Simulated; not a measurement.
# Se4Cm2, PBE: a self-consistent calculation at fixed positions

Program: an electronic-structure code (development build), plane waves with its own PAW datasets. The cell is a known structure type with other elements put in, then strained and with its atoms displaced. It was generated, and needn't be a real material.

## Input

Lengths are in Å, energies in eV and positions fractional. Keys for the starting density, mixing and convergence are left out.

```yaml
crystal:
  lattice:
    - [4.191154, 0.026464, -0.028479]
    - [0.026464, 4.190264, 0.008428]
    - [-0.058104, 0.017196, 8.4347]
  atoms:
    - { symbol: Se, position: [0.939377, 0.939223, 0.940961] }
    - { symbol: Se, position: [0.496785, 0.465561, 0.006691] }
    - { symbol: Se, position: [0.433095, 0.959061, 0.621512] }
    - { symbol: Se, position: [0.039016, 0.597406, 0.401731] }
    - { symbol: Cm, position: [0.576753, 0.997104, 0.28447] }
    - { symbol: Cm, position: [0.991226, 0.507497, 0.744479] }
kpoints:
  mp_grid: { grid: [4, 4, 2], shift: [0.5, 0.0, 0.5] }
magnetization:
  spin_polarized: false
scf:
  occupations: { method: fermi_dirac }
  lower_state_search: "off"
hamiltonian:
  pseudopotentials: { kind: paw }
  xc: pbe
basis:
  ecutwfc: 420
```

## Result

- Free energy: -54262.6517 eV per cell, -9043.7753 eV per atom (its zero depends on the PAW datasets)
- Energy extrapolated to zero smearing: -54262.0136 eV per cell
- Valence electrons: 100
- k-points at the start of the run: 16
- Spin: not polarised

Electrons near each atom are the smooth valence density's integral over a sphere (radii in Å: Se 1.40, Cm 1.40). The spheres may overlap, only waves up to 11 Å⁻¹ are summed, and the values aren't ionic charges.

| Atom | Electrons |
|---|---|
| Se 1 | 15.11 |
| Se 2 | 14.93 |
| Se 3 | 15.01 |
| Se 4 | 15.09 |
| Cm 5 | 15.43 |
| Cm 6 | 15.61 |

Long-wave Fourier components of the smooth valence density, as its integral over the cell times exp(-iG·r), in electrons:

| h k l | d, Å | Re | Im |
|---|---|---|---|
| 0 0 1 | 8.434 | 1.85 | 6.96 |
| 0 0 2 | 4.217 | 3.17 | 11.4 |
| 1 0 0 | 4.191 | 1.29 | 2.64 |
| 0 1 0 | 4.190 | 1.25 | 13.7 |
| 1 0 -1 | 3.774 | -6.20 | -2.85 |
| 0 1 1 | 3.759 | -4.08 | -10.8 |
| 0 1 -1 | 3.746 | -3.73 | -2.24 |
| 1 0 1 | 3.732 | 3.33 | 20.5 |
| 1 0 -2 | 2.993 | 4.34 | -26.4 |
| 1 1 0 | 2.982 | -15.4 | 15.7 |
| 0 1 2 | 2.978 | -10.9 | -4.40 |
| 0 1 -2 | 2.966 | 1.42 | 8.63 |
| 1 0 2 | 2.952 | -8.66 | 20.4 |
| 1 -1 0 | 2.944 | -17.0 | -4.19 |

This state isn't known to be the ground state.
